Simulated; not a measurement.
# IrLuBa2O6, LDA +U with spin-orbit coupling: a self-consistent calculation at fixed positions

Program: an electronic-structure code (development build), plane waves with its own PAW datasets. The cell is a known structure type with other elements put in, at an estimated volume. It was generated, and needn't be a real material.

## Input

Lengths are in Å, energies in eV and positions fractional. Keys for the starting density, mixing and convergence are left out.

```yaml
crystal:
  lattice:
    - [0.0, 4.16308687, 4.16308687]
    - [4.16308687, 0.0, 4.16308687]
    - [4.16308687, 4.16308687, 0.0]
  atoms:
    - { symbol: Ir, position: [0.0, 0.0, 0.0] }
    - { symbol: Lu, position: [0.5, 0.5, 0.5] }
    - { symbol: Ba, position: [0.25, 0.25, 0.25] }
    - { symbol: Ba, position: [0.75, 0.75, 0.75] }
    - { symbol: O, position: [0.764227011, 0.235772989, 0.235772989] }
    - { symbol: O, position: [0.235772989, 0.764227011, 0.764227011] }
    - { symbol: O, position: [0.235772989, 0.764227011, 0.235772989] }
    - { symbol: O, position: [0.764227011, 0.235772989, 0.764227011] }
    - { symbol: O, position: [0.235772989, 0.235772989, 0.764227011] }
    - { symbol: O, position: [0.764227011, 0.764227011, 0.235772989] }
kpoints:
  mp_grid: { grid: [4, 4, 4], shift: [0.0, 0.0, 0.0] }
magnetization:
  noncollinear: true
  spin_orbit: true
scf:
  occupations: { method: fermi_dirac }
hamiltonian:
  pseudopotentials: { kind: paw_fr }
  xc: lda
  hubbard:
    projectors: all-electron-ortho-atomic
    sites: [{ species: Ir, l: d, u_eff: 2.44 }]
basis:
  ecutwfc: 420
```

## Result

- Free energy: -41111.4222 eV per cell, -4111.1422 eV per atom (its zero depends on the PAW datasets)
- Energy extrapolated to zero smearing: -41111.3982 eV per cell
- Valence electrons: 98
- k-points at the start of the run: 8
- Spin: spinor wavefunctions, with every site's spin moment under 0.01 μB

Electrons near each atom are the smooth valence density's integral over a sphere (radii in Å: Ir 1.40, Lu 1.40, Ba 1.40, O 0.95). The spheres may overlap, only waves up to 11 Å⁻¹ are summed, and the values aren't ionic charges.

| Atom | Electrons |
|---|---|
| Ir 1 | 16.67 |
| Lu 2 | 23.25 |
| Ba 3 | 7.35 |
| Ba 4 | 7.35 |
| O 5 | 5.67 |
| O 6 | 5.67 |
| O 7 | 5.67 |
| O 8 | 5.67 |
| O 9 | 5.67 |
| O 10 | 5.67 |

Eigenvalues of the Hubbard occupation matrices (spin and orbital together):

- Ir 1 5d: 0.48 0.48 0.48 0.48 0.51 0.51 0.97 0.97 0.97 0.97

Long-wave Fourier components of the smooth valence density, as its integral over the cell times exp(-iG·r), in electrons:

| h k l | d, Å | Re | Im |
|---|---|---|---|
| 0 0 1 | 4.807 | -4.83 | 0.00 |
| 0 1 0 | 4.807 | -4.83 | 0.00 |
| 1 0 0 | 4.807 | -4.83 | 0.00 |
| 1 1 1 | 4.807 | -4.83 | 0.00 |
| 0 1 1 | 4.163 | 32.1 | 0.00 |
| 1 0 1 | 4.163 | 32.1 | 0.00 |
| 1 1 0 | 4.163 | 32.1 | 0.00 |
| 0 1 -1 | 2.944 | 24.5 | 0.00 |
| 1 0 -1 | 2.944 | 24.5 | 0.00 |
| 1 1 2 | 2.944 | 24.5 | 0.00 |
| 1 2 1 | 2.944 | 24.5 | 0.00 |
| 1 -1 0 | 2.944 | 24.5 | 0.00 |
| 2 1 1 | 2.944 | 24.5 | 0.00 |
| 0 1 2 | 2.510 | -8.01 | 0.00 |

This state isn't known to be the ground state.
